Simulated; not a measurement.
# SnTi, PBE with spin-orbit coupling: a self-consistent calculation at fixed positions

Program: an electronic-structure code (development build), plane waves with its own PAW datasets. The cell is a known structure type with other elements put in, then strained and with its atoms displaced. It was generated, and needn't be a real material.

## Input

Lengths are in Å, energies in eV and positions fractional. Keys for the starting density, mixing and convergence are left out.

```yaml
crystal:
  lattice:
    - [3.52089, 0.114199, 0.089281]
    - [0.114199, 3.49559, -0.071049]
    - [0.089281, -0.071049, 3.447317]
  atoms:
    - { symbol: Sn, position: [0.990928, 0.967878, 0.011945] }
    - { symbol: Ti, position: [0.487422, 0.50915, 0.520909], spin: 1, spin_axis: [0.99915, 0.03241, 0.02534] }
kpoints:
  mp_grid: { grid: [5, 5, 5], shift: [0.5, 0.5, 0.5] }
magnetization:
  noncollinear: true
  spin_orbit: true
scf:
  occupations: { method: fermi_dirac, width: 0.0134 }
hamiltonian:
  pseudopotentials: { kind: paw_fr }
  xc: pbe
basis:
  ecutwfc: 420
```

## Result

- Free energy: -8526.1540 eV per cell, -4263.0770 eV per atom (its zero depends on the PAW datasets)
- Energy extrapolated to zero smearing: -8526.1537 eV per cell
- Valence electrons: 26
- k-points at the start of the run: 125
- Spin: spinor wavefunctions, with every site's spin moment under 0.01 μB

Electrons near each atom are the smooth valence density's integral over a sphere (radii in Å: Sn 1.40, Ti 1.40). The spheres may overlap, only waves up to 11 Å⁻¹ are summed, and the values aren't ionic charges.

| Atom | Electrons |
|---|---|
| Sn 1 | 12.35 |
| Ti 2 | 10.71 |

Long-wave Fourier components of the smooth valence density, as its integral over the cell times exp(-iG·r), in electrons:

| h k l | d, Å | Re | Im |
|---|---|---|---|
| 1 0 0 | 3.511 | 1.10 | -0.12 |
| 0 1 0 | 3.488 | 0.91 | 2.34 |
| 0 0 1 | 3.442 | 1.12 | 0.38 |
| 1 1 0 | 2.561 | 13.1 | 1.93 |
| 1 0 1 | 2.526 | 13.2 | -0.45 |
| 0 1 -1 | 2.505 | 12.8 | 2.32 |
| 0 1 1 | 2.398 | 12.2 | -0.29 |
| 1 -1 0 | 2.396 | 12.2 | -0.13 |
| 1 0 -1 | 2.395 | 12.1 | 2.08 |
| 1 1 1 | 2.062 | 0.37 | 1.53 |
| 1 1 -1 | 2.048 | 0.18 | 1.00 |
| 1 -1 1 | 2.030 | 0.26 | -1.17 |
| 1 -1 -1 | 1.908 | 0.37 | -1.54 |
| 2 0 0 | 1.756 | 8.33 | 1.14 |

This state isn't known to be the ground state.
